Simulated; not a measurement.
# TaGa3, r2SCAN: a self-consistent calculation at fixed positions

Program: an electronic-structure code (development build), plane waves with its own PAW datasets. The cell matches entry 1522718 of the Crystallography Open Database, at 1.016 times its volume per atom.

## Input

Lengths are in Å, energies in eV and positions fractional. Keys for the starting density, mixing and convergence are left out.

```yaml
crystal:
  lattice:
    - [-1.90796547, 1.90796547, 4.37485023]
    - [1.90796547, -1.90796547, 4.37485023]
    - [1.90796547, 1.90796547, -4.37485023]
  atoms:
    - { symbol: Ta, position: [0.0, 0.0, 0.0] }
    - { symbol: Ga, position: [0.75, 0.25, 0.5] }
    - { symbol: Ga, position: [0.25, 0.75, 0.5] }
    - { symbol: Ga, position: [0.5, 0.5, 0.0] }
kpoints:
  mp_grid: { grid: [5, 5, 7], shift: [0.5, 0.5, 0.0] }
magnetization:
  spin_polarized: false
scf:
  occupations: { method: fermi_dirac }
  lower_state_search: "off"
hamiltonian:
  pseudopotentials: { kind: paw }
  xc: r2scan
basis:
  ecutwfc: 500
```

## Result

- Free energy: -21315.9331 eV per cell, -5328.9833 eV per atom (its zero depends on the PAW datasets)
- Energy extrapolated to zero smearing: -21315.9199 eV per cell
- Valence electrons: 52
- k-points at the start of the run: 54
- Spin: not polarised

Electrons near each atom are the smooth valence density's integral over a sphere (radii in Å: Ta 1.40, Ga 1.40). The spheres may overlap, only waves up to 11 Å⁻¹ are summed, and the values aren't ionic charges.

| Atom | Electrons |
|---|---|
| Ta 1 | 11.22 |
| Ga 2 | 12.20 |
| Ga 3 | 12.20 |
| Ga 4 | 12.27 |

Long-wave Fourier components of the smooth valence density, as its integral over the cell times exp(-iG·r), in electrons:

| h k l | d, Å | Re | Im |
|---|---|---|---|
| 1 1 -1 | 4.375 | -1.54 | 0.00 |
| 0 1 -1 | 3.498 | -2.05 | 0.00 |
| 0 1 0 | 3.498 | -2.05 | 0.00 |
| 1 0 0 | 3.498 | -2.05 | 0.00 |
| 1 0 -1 | 3.498 | -2.05 | 0.00 |
| 0 0 1 | 2.698 | -2.83 | 0.00 |
| 1 -1 0 | 2.698 | -2.84 | 0.00 |
| 1 2 -2 | 2.317 | -3.34 | 0.00 |
| 1 2 -1 | 2.317 | -3.34 | 0.00 |
| 2 1 -1 | 2.317 | -3.34 | 0.00 |
| 2 1 -2 | 2.317 | -3.34 | 0.00 |
| 0 2 -1 | 2.297 | 27.5 | 0.00 |
| 1 1 0 | 2.297 | 27.5 | 0.00 |
| 1 1 -2 | 2.297 | 27.5 | 0.00 |

This state isn't known to be the ground state.
